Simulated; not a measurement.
# V2F6K2, r2SCAN: a self-consistent calculation at fixed positions

Program: an electronic-structure code (development build), plane waves with its own PAW datasets. The cell matches entry 4344527 of the Crystallography Open Database, at 0.979 times its volume per atom.

## Input

Lengths are in Å, energies in eV and positions fractional. Keys for the starting density, mixing and convergence are left out.

```yaml
crystal:
  lattice:
    - [4.10127937, 4.10127937, 0.0]
    - [0.0, 4.10127937, 4.10127937]
    - [4.10127937, 0.0, 4.10127937]
  atoms:
    - { symbol: V, position: [0.25, 0.25, 0.25] }
    - { symbol: V, position: [0.75, 0.75, 0.75] }
    - { symbol: F, position: [0.0, 0.5, 0.5] }
    - { symbol: F, position: [0.5, 0.0, 0.0] }
    - { symbol: F, position: [0.0, 0.5, 0.0] }
    - { symbol: F, position: [0.5, 0.0, 0.5] }
    - { symbol: F, position: [0.0, 0.0, 0.5] }
    - { symbol: F, position: [0.5, 0.5, 0.0] }
    - { symbol: K, position: [0.0, 0.0, 0.0] }
    - { symbol: K, position: [0.5, 0.5, 0.5] }
kpoints:
  mp_grid: { grid: [4, 4, 4], shift: [0.0, 0.0, 0.0] }
magnetization:
  spin_polarized: true
scf:
  occupations: { method: cold, width: 0.0202 }
hamiltonian:
  pseudopotentials: { kind: paw }
  xc: r2scan
basis:
  ecutwfc: 500
```

## Result

- Free energy: -13791.2083 eV per cell, -1379.1208 eV per atom (its zero depends on the PAW datasets)
- Energy extrapolated to zero smearing: -13791.2083 eV per cell
- Valence electrons: 86
- k-points at the start of the run: 36 (the crystal's symmetry wasn't imposed)
- Spin: collinear
- Total spin moment of the cell: about 0.0 μB

Electrons near each atom are the smooth valence density's integral over a sphere (radii in Å: V 1.40, F 0.96, K 1.40). The spheres may overlap, only waves up to 11 Å⁻¹ are summed, and the values aren't ionic charges. The spin moments are the program's own, from other spheres that don't overlap.

| Atom | Electrons | Spin moment, μB |
|---|---|---|
| V 1 | 12.43 | -2.22 |
| V 2 | 12.43 | 2.22 |
| F 3 | 6.78 | 0.00 |
| F 4 | 6.78 | 0.00 |
| F 5 | 6.78 | 0.00 |
| F 6 | 6.78 | 0.00 |
| F 7 | 6.78 | 0.00 |
| F 8 | 6.78 | 0.00 |
| K 9 | 7.83 | 0.00 |
| K 10 | 7.83 | 0.00 |

Long-wave Fourier components of the smooth valence density, as its integral over the cell times exp(-iG·r), in electrons:

| h k l | d, Å | Re | Im |
|---|---|---|---|
| 0 1 1 | 4.101 | -19.7 | 0.00 |
| 1 0 1 | 4.101 | -19.7 | 0.00 |
| 1 1 0 | 4.101 | -19.7 | 0.00 |
| 0 1 -1 | 2.900 | 15.3 | 0.00 |
| 1 0 -1 | 2.900 | 15.3 | 0.00 |
| 1 1 2 | 2.900 | 15.3 | 0.00 |
| 1 -1 0 | 2.900 | 15.3 | 0.00 |
| 1 2 1 | 2.900 | 15.3 | 0.00 |
| 2 1 1 | 2.900 | 15.3 | 0.00 |
| 0 0 2 | 2.368 | 22.1 | 0.00 |
| 0 2 0 | 2.368 | 22.1 | 0.00 |
| 2 0 0 | 2.368 | 22.1 | 0.00 |
| 2 2 2 | 2.368 | 22.1 | 0.00 |
| 0 2 2 | 2.051 | 42.9 | 0.00 |

This state isn't known to be the ground state.
